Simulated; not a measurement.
# O6Ba2Re, BLYP: a self-consistent calculation at fixed positions

Program: an electronic-structure code (development build), plane waves with its own PAW datasets. The cell is a crystal's, with a point defect. It was generated, and needn't be a real material.

## Input

Lengths are in Å, energies in eV and positions fractional. Keys for the starting density, mixing and convergence are left out.

```yaml
crystal:
  lattice:
    - [0.066876, 4.311024, 4.221895]
    - [4.270971, 0.089433, 4.199339]
    - [4.477045, 4.494541, -0.11664]
  atoms:
    - { symbol: O, position: [0.752397, 0.2472, 0.248941] }
    - { symbol: O, position: [0.255796, 0.752541, 0.245048] }
    - { symbol: O, position: [0.249394, 0.756868, 0.754407] }
    - { symbol: O, position: [0.749002, 0.246475, 0.75811] }
    - { symbol: O, position: [0.247661, 0.250303, 0.74247] }
    - { symbol: O, position: [0.757105, 0.7511, 0.257125] }
    - { symbol: Ba, position: [0.242489, 0.248819, 0.254026] }
    - { symbol: Ba, position: [0.74983, 0.753811, 0.75211] }
    - { symbol: Re, position: [0.999334, 0.99411, 0.009339] }
kpoints:
  mp_grid: { grid: [4, 4, 4], shift: [0.0, 0.0, 0.5] }
magnetization:
  spin_polarized: false
scf:
  occupations: { method: fermi_dirac, width: 0.0114 }
  lower_state_search: "off"
hamiltonian:
  pseudopotentials: { kind: paw }
  xc: blyp
total_charge: 2
basis:
  ecutwfc: 420
```

## Result

- Free energy: -26257.4783 eV per cell, -2917.4976 eV per atom (its zero depends on the PAW datasets)
- Energy extrapolated to zero smearing: -26257.4735 eV per cell
- Valence electrons: 69
- k-points at the start of the run: 32
- Spin: not polarised

Electrons near each atom are the smooth valence density's integral over a sphere (radii in Å: O 0.95, Ba 1.40, Re 1.40). The spheres may overlap, only waves up to 11 Å⁻¹ are summed, and the values aren't ionic charges.

| Atom | Electrons |
|---|---|
| O 1 | 5.33 |
| O 2 | 5.33 |
| O 3 | 5.33 |
| O 4 | 5.31 |
| O 5 | 5.31 |
| O 6 | 5.36 |
| Ba 7 | 7.22 |
| Ba 8 | 7.22 |
| Re 9 | 13.10 |

Long-wave Fourier components of the smooth valence density, as its integral over the cell times exp(-iG·r), in electrons:

| h k l | d, Å | Re | Im |
|---|---|---|---|
| 0 0 1 | 5.184 | 11.5 | -0.70 |
| 1 1 1 | 5.000 | 12.1 | -0.22 |
| 1 0 0 | 4.902 | 11.6 | 0.06 |
| 0 1 0 | 4.867 | 11.9 | 0.42 |
| 1 0 1 | 4.351 | 9.73 | -0.68 |
| 0 1 1 | 4.333 | 9.78 | 0.22 |
| 1 1 0 | 4.267 | 9.81 | 0.14 |
| 1 1 2 | 3.170 | 6.89 | -0.32 |
| 1 0 -1 | 3.089 | 6.53 | 0.89 |
| 0 1 -1 | 3.078 | 6.50 | 0.78 |
| 2 1 1 | 3.016 | 6.19 | 0.35 |
| 1 2 1 | 2.994 | 6.08 | 0.48 |
| 1 -1 0 | 2.979 | 5.93 | -0.04 |
| 1 0 2 | 2.687 | 5.55 | -0.79 |

This state isn't known to be the ground state.
